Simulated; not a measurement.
# RuO3Sr, r2SCAN +U: a self-consistent calculation at fixed positions

Program: an electronic-structure code (development build), plane waves with its own PAW datasets. The cell is a known structure type with other elements put in, at an estimated volume. It was generated, and needn't be a real material.

## Input

Lengths are in Å, energies in eV and positions fractional. Keys for the starting density, mixing and convergence are left out.

```yaml
crystal:
  lattice:
    - [4.02572229, 0.0, 0.0]
    - [0.0, 4.02572229, 0.0]
    - [0.0, 0.0, 4.02572229]
  atoms:
    - { symbol: Ru, position: [0.0, 0.0, 0.0], spin: 4.0 }
    - { symbol: O, position: [0.5, 0.0, 0.0] }
    - { symbol: O, position: [0.0, 0.5, 0.0] }
    - { symbol: O, position: [0.0, 0.0, 0.5] }
    - { symbol: Sr, position: [0.5, 0.5, 0.5] }
kpoints:
  mp_grid: { grid: [5, 5, 5], shift: [0.5, 0.5, 0.5] }
magnetization:
  spin_polarized: true
scf:
  occupations: { method: fermi_dirac, width: 0.0161 }
hamiltonian:
  pseudopotentials: { kind: paw }
  xc: r2scan
  hubbard:
    projectors: all-electron-ortho-atomic
    sites: [{ species: Ru, l: d, u_eff: 1.15 }]
basis:
  ecutwfc: 500
```

## Result

- Free energy: -11152.7281 eV per cell, -2230.5456 eV per atom (its zero depends on the PAW datasets)
- Energy extrapolated to zero smearing: -11152.7275 eV per cell
- Valence electrons: 44
- k-points at the start of the run: 63 (the crystal's symmetry wasn't imposed)
- Spin: collinear
- Total spin moment of the cell: about 2.0 μB

Electrons near each atom are the smooth valence density's integral over a sphere (radii in Å: Ru 1.40, O 0.95, Sr 1.40). The spheres may overlap, only waves up to 11 Å⁻¹ are summed, and the values aren't ionic charges. The spin moments are the program's own, from other spheres that don't overlap.

| Atom | Electrons | Spin moment, μB |
|---|---|---|
| Ru 1 | 15.47 | 1.12 |
| O 2 | 5.71 | 0.17 |
| O 3 | 5.71 | 0.18 |
| O 4 | 5.71 | 0.18 |
| Sr 5 | 7.98 | 0.00 |

Eigenvalues of the Hubbard occupation matrices (spin up; spin down):

- Ru 1 4d: 0.40 0.40 0.99 0.99 0.99; 0.37 0.38 0.46 0.56 0.71

Long-wave Fourier components of the smooth valence density, as its integral over the cell times exp(-iG·r), in electrons:

| h k l | d, Å | Re | Im |
|---|---|---|---|
| 0 0 1 | 4.026 | 10.7 | 0.00 |
| 0 1 0 | 4.026 | 10.7 | 0.00 |
| 1 0 0 | 4.026 | 10.6 | 0.00 |
| 0 1 1 | 2.847 | 8.93 | 0.00 |
| 0 1 -1 | 2.847 | 8.98 | 0.00 |
| 1 0 1 | 2.847 | 8.94 | 0.00 |
| 1 0 -1 | 2.847 | 8.94 | 0.00 |
| 1 1 0 | 2.847 | 8.94 | 0.00 |
| 1 -1 0 | 2.847 | 8.94 | 0.00 |
| 1 1 1 | 2.324 | -6.89 | 0.00 |
| 1 1 -1 | 2.324 | -6.88 | 0.00 |
| 1 -1 1 | 2.324 | -6.88 | 0.00 |
| 1 -1 -1 | 2.324 | -6.89 | 0.00 |
| 0 0 2 | 2.013 | 17.3 | 0.00 |

This state isn't known to be the ground state.
